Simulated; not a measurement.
# Au2Br6Y2, HSE06: a self-consistent calculation at fixed positions

Program: an electronic-structure code (development build), plane waves with its own PAW datasets. The cell is a known structure type with other elements put in, at an estimated volume. It was generated, and needn't be a real material.

## Input

Lengths are in Å, energies in eV and positions fractional. Keys for the starting density, mixing and convergence are left out.

```yaml
crystal:
  lattice:
    - [0.0, 7.565029, 0.0]
    - [7.565029, 0.0, 0.0]
    - [3.782515, 3.782515, -5.512462]
  atoms:
    - { symbol: Au, position: [0.0, 0.0, 0.0] }
    - { symbol: Au, position: [0.5, 0.5, 0.0] }
    - { symbol: Br, position: [0.222, 0.222, 0.0] }
    - { symbol: Br, position: [0.222, 0.778, 0.0] }
    - { symbol: Br, position: [0.778, 0.778, 0.0] }
    - { symbol: Br, position: [0.778, 0.222, 0.0] }
    - { symbol: Br, position: [0.7122, 0.7122, 0.5756] }
    - { symbol: Br, position: [0.2878, 0.2878, 0.4244] }
    - { symbol: "Y", position: [0.75, 0.25, 0.5] }
    - { symbol: "Y", position: [0.25, 0.75, 0.5] }
kpoints:
  mp_grid: { grid: [2, 2, 2], shift: [0, 0, 0] }
magnetization:
  spin_polarized: false
scf:
  occupations: { method: fermi_dirac }
hamiltonian:
  pseudopotentials: { kind: paw }
  xc: hse06
basis:
  ecutwfc: 420
```

## Result

The hybrid ran on the mesh above. Its free energy and density were then corrected to a 3×3×3 mesh, by adding the change that a PBE run showed between the two meshes.

- Free energy: -50717.0338 eV per cell, -5071.7034 eV per atom (its zero depends on the PAW datasets)
- Valence electrons: 102
- k-points at the start of the run: 4
- Spin: not polarised

Electrons near each atom are the smooth valence density's integral over a sphere (radii in Å: Au 1.40, Br 1.40, Y 1.40). The spheres may overlap, only waves up to 11 Å⁻¹ are summed, and the values aren't ionic charges.

| Atom | Electrons |
|---|---|
| Au 1 | 18.26 |
| Au 2 | 18.04 |
| Br 3 | 6.20 |
| Br 4 | 6.20 |
| Br 5 | 6.20 |
| Br 6 | 6.20 |
| Br 7 | 6.19 |
| Br 8 | 6.19 |
| Y 9 | 8.46 |
| Y 10 | 8.46 |

Long-wave Fourier components of the smooth valence density, as its integral over the cell times exp(-iG·r), in electrons:

| h k l | d, Å | Re | Im |
|---|---|---|---|
| 0 1 0 | 6.238 | 1.26 | 0.00 |
| 0 1 1 | 6.238 | 1.26 | 0.00 |
| 1 0 0 | 6.238 | 1.26 | 0.00 |
| 1 0 1 | 6.238 | 1.26 | 0.00 |
| 0 0 1 | 5.513 | 28.5 | 0.00 |
| 1 1 1 | 5.349 | 27.7 | 0.00 |
| 1 -1 0 | 5.349 | 27.7 | 0.00 |
| 1 1 0 | 3.839 | 33.9 | 0.00 |
| 1 1 2 | 3.839 | 33.9 | 0.00 |
| 1 -1 1 | 3.839 | 33.9 | 0.00 |
| 1 -1 -1 | 3.839 | 33.9 | 0.00 |
| 0 2 1 | 3.783 | 33.0 | 0.00 |
| 2 0 1 | 3.783 | 33.0 | 0.00 |
| 0 1 2 | 3.306 | 6.61 | 0.00 |

This state isn't known to be the ground state.
